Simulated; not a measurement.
# NaCrS2, a composed functional: a self-consistent calculation at fixed positions

Program: an electronic-structure code (development build), plane waves with its own PAW datasets. The cell is strained, with displaced atoms. It was generated, and needn't be a real material.

## Input

Lengths are in Å, energies in eV and positions fractional. Keys for the starting density, mixing and convergence are left out.

```yaml
crystal:
  lattice:
    - [1.905466, 3.136755, -0.006204]
    - [-1.773943, 3.06082, -0.002208]
    - [-0.051147, -2.074733, 6.58117]
  atoms:
    - { symbol: Na, position: [0.501488, 0.501441, 0.482621], spin: 0.0 }
    - { symbol: Cr, position: [0.035252, 0.055906, 0.037064], spin: 3.0 }
    - { symbol: S, position: [0.187705, 0.316575, 0.780525], spin: 0.0 }
    - { symbol: S, position: [0.691507, 0.742989, 0.202668], spin: 0.0 }
kpoints:
  mp_grid: { grid: [3, 4, 2], shift: [0, 0, 0] }
magnetization:
  spin_polarized: true
scf:
  occupations: { method: cold, width: 0.0592 }
hamiltonian:
  pseudopotentials: { kind: paw }
  xc: { exchange: pbe, correlation: pbe, exx: { coeff: 0.229 } }
basis:
  ecutwfc: 420
```

## Result

The hybrid ran on the mesh above. Its free energy and density were then corrected to a 6×6×3 mesh, by adding the change that a PBE run showed between the two meshes.

- Free energy: -6672.6956 eV per cell, -1668.1739 eV per atom (its zero depends on the PAW datasets)
- Valence electrons: 35
- k-points at the start of the run: 14
- Spin: collinear
- Total spin moment of the cell: about 3.0 μB

Electrons near each atom are the smooth valence density's integral over a sphere (radii in Å: Na 1.40, Cr 1.40, S 1.32). The spheres may overlap, only waves up to 11 Å⁻¹ are summed, and the values aren't ionic charges. The spin moments are the program's own, from other spheres that don't overlap.

| Atom | Electrons | Spin moment, μB |
|---|---|---|
| Na 1 | 8.33 | 0.00 |
| Cr 2 | 13.21 | 2.77 |
| S 3 | 5.28 | -0.14 |
| S 4 | 5.57 | -0.06 |

Long-wave Fourier components of the smooth valence density, as the integral over the cell of the density times exp(-iG·r), in electrons:

| h k l | d, Å | Re | Im |
|---|---|---|---|
| 0 0 1 | 6.578 | 6.57 | -3.57 |
| 0 0 2 | 3.289 | 10.0 | -3.48 |
| 1 0 0 | 3.178 | 2.61 | -1.96 |
| 0 1 0 | 3.068 | 0.88 | -2.90 |
| 1 0 -1 | 3.065 | 11.0 | -2.46 |
| 1 1 -1 | 3.061 | 2.06 | -2.32 |
| 0 1 -1 | 2.962 | 10.7 | -0.63 |
| 1 1 0 | 2.952 | 9.35 | -6.14 |
| 1 0 1 | 2.693 | 17.9 | -1.47 |
| 0 1 1 | 2.629 | 16.9 | -4.53 |
| 1 1 -2 | 2.626 | 18.4 | -2.05 |
| 1 0 -2 | 2.500 | 0.31 | 2.82 |
| 0 1 -2 | 2.440 | 1.23 | 2.51 |
| 1 1 1 | 2.433 | -2.00 | -6.69 |

This state isn't known to be the ground state. The atoms' spin moments are those before the correction to the finer mesh. A hybrid can settle in a wrong state on a partly filled d or f shell, so these values are doubtful.
